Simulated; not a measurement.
# Ge4Au4Y4, PBE: a self-consistent calculation at fixed positions

Program: an electronic-structure code (development build), plane waves with its own PAW datasets. The cell is strained, with displaced atoms. It was generated, and needn't be a real material.

## Input

Lengths are in Å, energies in eV and positions fractional. Keys for the starting density, mixing and convergence are left out.

```yaml
crystal:
  lattice:
    - [6.680904, 3.878833, -0.224708]
    - [-2.283744, 3.977173, -0.026777]
    - [2.034566, 3.782068, 6.942437]
  atoms:
    - { symbol: Ge, position: [0.251251, 0.585587, 0.827325] }
    - { symbol: Ge, position: [0.752858, 0.086785, 0.824913] }
    - { symbol: Ge, position: [0.167568, 0.830175, 0.331495] }
    - { symbol: Ge, position: [0.673254, 0.344184, 0.315412] }
    - { symbol: Au, position: [0.045792, 0.365401, 0.249261] }
    - { symbol: Au, position: [0.545102, 0.888258, 0.247315] }
    - { symbol: Au, position: [0.44816, 0.126724, 0.749101] }
    - { symbol: Au, position: [0.975441, 0.625339, 0.745249] }
    - { symbol: "Y", position: [0.482337, 0.476443, 0.0339] }
    - { symbol: "Y", position: [0.987661, 0.975534, 0.036065] }
    - { symbol: "Y", position: [0.220607, 0.239952, 0.540028] }
    - { symbol: "Y", position: [0.736874, 0.749005, 0.527468] }
kpoints:
  mp_grid: { grid: [3, 4, 3], shift: [0.0, 0.0, 0.5] }
magnetization:
  spin_polarized: false
scf:
  occupations: { method: fermi_dirac }
  lower_state_search: "off"
hamiltonian:
  pseudopotentials: { kind: paw }
  xc: pbe
basis:
  ecutwfc: 420
```

## Result

- Free energy: -85181.6932 eV per cell, -7098.4744 eV per atom (its zero depends on the PAW datasets)
- Energy extrapolated to zero smearing: -85181.6560 eV per cell
- Valence electrons: 176
- k-points at the start of the run: 19
- Spin: not polarised

Electrons near each atom are the smooth valence density's integral over a sphere (radii in Å: Ge 1.40, Au 1.40, Y 1.40). The spheres may overlap, only waves up to 11 Å⁻¹ are summed, and the values aren't ionic charges.

| Atom | Electrons |
|---|---|
| Ge 1 | 13.10 |
| Ge 2 | 12.98 |
| Ge 3 | 13.05 |
| Ge 4 | 13.02 |
| Au 5 | 18.00 |
| Au 6 | 17.99 |
| Au 7 | 17.97 |
| Au 8 | 18.02 |
| Y 9 | 8.88 |
| Y 10 | 8.90 |
| Y 11 | 8.93 |
| Y 12 | 8.87 |

Long-wave Fourier components of the smooth valence density, as the integral over the cell of the density times exp(-iG·r), in electrons:

| h k l | d, Å | Re | Im |
|---|---|---|---|
| 0 0 1 | 7.059 | 0.14 | -0.31 |
| 1 0 0 | 6.946 | 2.18 | -2.89 |
| 1 0 1 | 6.607 | 1.83 | 1.08 |
| 0 1 0 | 4.377 | 0.94 | -1.15 |
| 0 1 1 | 4.346 | -1.04 | -1.80 |
| 1 0 -1 | 4.128 | -5.19 | -0.54 |
| 1 1 1 | 3.949 | -22.9 | -0.06 |
| 1 -1 0 | 3.935 | -23.5 | 0.96 |
| 1 0 2 | 3.915 | 0.93 | 0.85 |
| 2 0 1 | 3.857 | -23.3 | 0.54 |
| 0 0 2 | 3.529 | -55.3 | 22.1 |
| 1 1 0 | 3.508 | -13.9 | 19.4 |
| 2 0 0 | 3.473 | 13.1 | -20.3 |
| 1 -1 -1 | 3.467 | -12.6 | 15.9 |

This state isn't known to be the ground state.
